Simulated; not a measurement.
# SnRb2I6, PBE: a self-consistent calculation at fixed positions

Program: an electronic-structure code (development build), plane waves with its own PAW datasets. The cell is a known structure type with other elements put in, then strained and with its atoms displaced. It was generated, and needn't be a real material.

## Input

Lengths are in Å, energies in eV and positions fractional. Keys for the starting density, mixing and convergence are left out.

```yaml
crystal:
  lattice:
    - [-0.022951, 5.718216, 5.663057]
    - [5.608961, -0.161715, 5.801821]
    - [5.62589, 5.873909, -0.178644]
  atoms:
    - { symbol: Sn, position: [0.991737, 0.999053, 0.003405] }
    - { symbol: Rb, position: [0.25695, 0.233959, 0.253336] }
    - { symbol: Rb, position: [0.724394, 0.779717, 0.740418] }
    - { symbol: I, position: [0.740347, 0.247829, 0.249171] }
    - { symbol: I, position: [0.228752, 0.781601, 0.240254] }
    - { symbol: I, position: [0.266195, 0.739773, 0.746212] }
    - { symbol: I, position: [0.753972, 0.238401, 0.751451] }
    - { symbol: I, position: [0.232408, 0.247758, 0.757409] }
    - { symbol: I, position: [0.745031, 0.764727, 0.240475] }
kpoints:
  mp_grid: { grid: [3, 3, 3], shift: [0.0, 0.5, 0.5] }
magnetization:
  spin_polarized: false
scf:
  occupations: { method: fermi_dirac }
  lower_state_search: "off"
hamiltonian:
  pseudopotentials: { kind: paw }
  xc: pbe
basis:
  ecutwfc: 420
```

## Result

- Free energy: -57643.9478 eV per cell, -6404.8831 eV per atom (its zero depends on the PAW datasets)
- Energy extrapolated to zero smearing: -57643.9402 eV per cell
- Valence electrons: 134
- k-points at the start of the run: 14
- Spin: not polarised

Electrons near each atom are the smooth valence density's integral over a sphere (radii in Å: Sn 1.40, Rb 1.40, I 1.40). The spheres may overlap, only waves up to 11 Å⁻¹ are summed, and the values aren't ionic charges.

| Atom | Electrons |
|---|---|
| Sn 1 | 12.17 |
| Rb 2 | 7.43 |
| Rb 3 | 7.43 |
| I 4 | 15.12 |
| I 5 | 15.12 |
| I 6 | 15.10 |
| I 7 | 15.10 |
| I 8 | 15.11 |
| I 9 | 15.11 |

Long-wave Fourier components of the smooth valence density, as the integral over the cell of the density times exp(-iG·r), in electrons:

| h k l | d, Å | Re | Im |
|---|---|---|---|
| 0 0 1 | 6.795 | 14.0 | -0.20 |
| 0 1 0 | 6.768 | 19.3 | -0.40 |
| 1 0 0 | 6.565 | 11.7 | 0.79 |
| 1 1 1 | 6.529 | 14.0 | 0.52 |
| 1 0 1 | 5.870 | 27.2 | -0.97 |
| 1 1 0 | 5.815 | 26.9 | -0.17 |
| 0 1 1 | 5.629 | 26.5 | -3.40 |
| 0 1 -1 | 4.248 | -3.67 | 3.62 |
| 1 -1 0 | 4.066 | -3.72 | 2.93 |
| 1 1 2 | 4.060 | -4.09 | -0.39 |
| 1 0 -1 | 4.059 | -3.94 | 1.15 |
| 1 2 1 | 4.030 | -4.36 | -2.54 |
| 2 1 1 | 4.024 | -4.12 | -2.28 |
| 1 0 2 | 3.577 | 10.6 | 0.03 |

This state isn't known to be the ground state.
